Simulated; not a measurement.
# Cu3Se5, r2SCAN: a self-consistent calculation at fixed positions

Program: an electronic-structure code (development build), plane waves with its own PAW datasets. The cell is a known structure type with other elements put in, then strained and with its atoms displaced. It was generated, and needn't be a real material.

## Input

Lengths are in Å, energies in eV and positions fractional. Keys for the starting density, mixing and convergence are left out.

```yaml
crystal:
  lattice:
    - [-0.01271, 5.674611, 0.041605]
    - [5.681825, -0.01271, 0.011547]
    - [2.823053, 2.789499, -5.528257]
  atoms:
    - { symbol: Cu, position: [0.559259, 0.484234, 0.939281] }
    - { symbol: Se, position: [0.956726, 0.038506, 0.006749] }
    - { symbol: Se, position: [0.568119, 0.600853, 0.271369] }
    - { symbol: Se, position: [0.403855, 0.803409, 0.796265] }
    - { symbol: Se, position: [0.180529, 0.189984, 0.23386] }
    - { symbol: Se, position: [0.863433, 0.385702, 0.722108] }
    - { symbol: Cu, position: [0.785583, 0.272675, 0.506095] }
    - { symbol: Cu, position: [0.205118, 0.723216, 0.577283] }
kpoints:
  mp_grid: { grid: [4, 4, 3], shift: [0.0, 0.0, 0.5] }
magnetization:
  spin_polarized: false
scf:
  occupations: { method: fermi_dirac, width: 0.1457 }
  lower_state_search: "off"
hamiltonian:
  pseudopotentials: { kind: paw }
  xc: r2scan
basis:
  ecutwfc: 500
```

## Result

- Free energy: -47282.1610 eV per cell, -5910.2701 eV per atom (its zero depends on the PAW datasets)
- Energy extrapolated to zero smearing: -47281.9903 eV per cell
- Valence electrons: 137
- k-points at the start of the run: 26
- Spin: not polarised

Electrons near each atom are the smooth valence density's integral over a sphere (radii in Å: Cu 1.40, Se 1.40). The spheres may overlap, only waves up to 11 Å⁻¹ are summed, and the values aren't ionic charges.

| Atom | Electrons |
|---|---|
| Cu 1 | 19.43 |
| Se 2 | 14.79 |
| Se 3 | 14.88 |
| Se 4 | 15.22 |
| Se 5 | 14.99 |
| Se 6 | 15.86 |
| Cu 7 | 18.80 |
| Cu 8 | 18.45 |

Long-wave Fourier components of the smooth valence density, as its integral over the cell times exp(-iG·r), in electrons:

| h k l | d, Å | Re | Im |
|---|---|---|---|
| 0 0 1 | 5.554 | -1.53 | 14.0 |
| 1 0 0 | 5.084 | -3.34 | 5.89 |
| 0 1 0 | 5.067 | -20.8 | -5.63 |
| 0 1 1 | 5.050 | -7.46 | -8.09 |
| 1 0 1 | 5.023 | -16.7 | 1.64 |
| 1 -1 0 | 4.024 | -4.66 | 7.38 |
| 1 1 1 | 4.006 | 0.81 | 13.6 |
| 1 -1 -1 | 3.271 | 47.9 | 46.8 |
| 1 1 0 | 3.270 | 54.3 | -43.4 |
| 1 -1 1 | 3.247 | 51.1 | -43.8 |
| 1 1 2 | 3.229 | 53.8 | 34.6 |
| 1 0 -1 | 3.122 | -7.70 | 1.02 |
| 0 1 -1 | 3.108 | 17.9 | 7.23 |
| 0 1 2 | 3.096 | 5.47 | -15.3 |

This state isn't known to be the ground state.
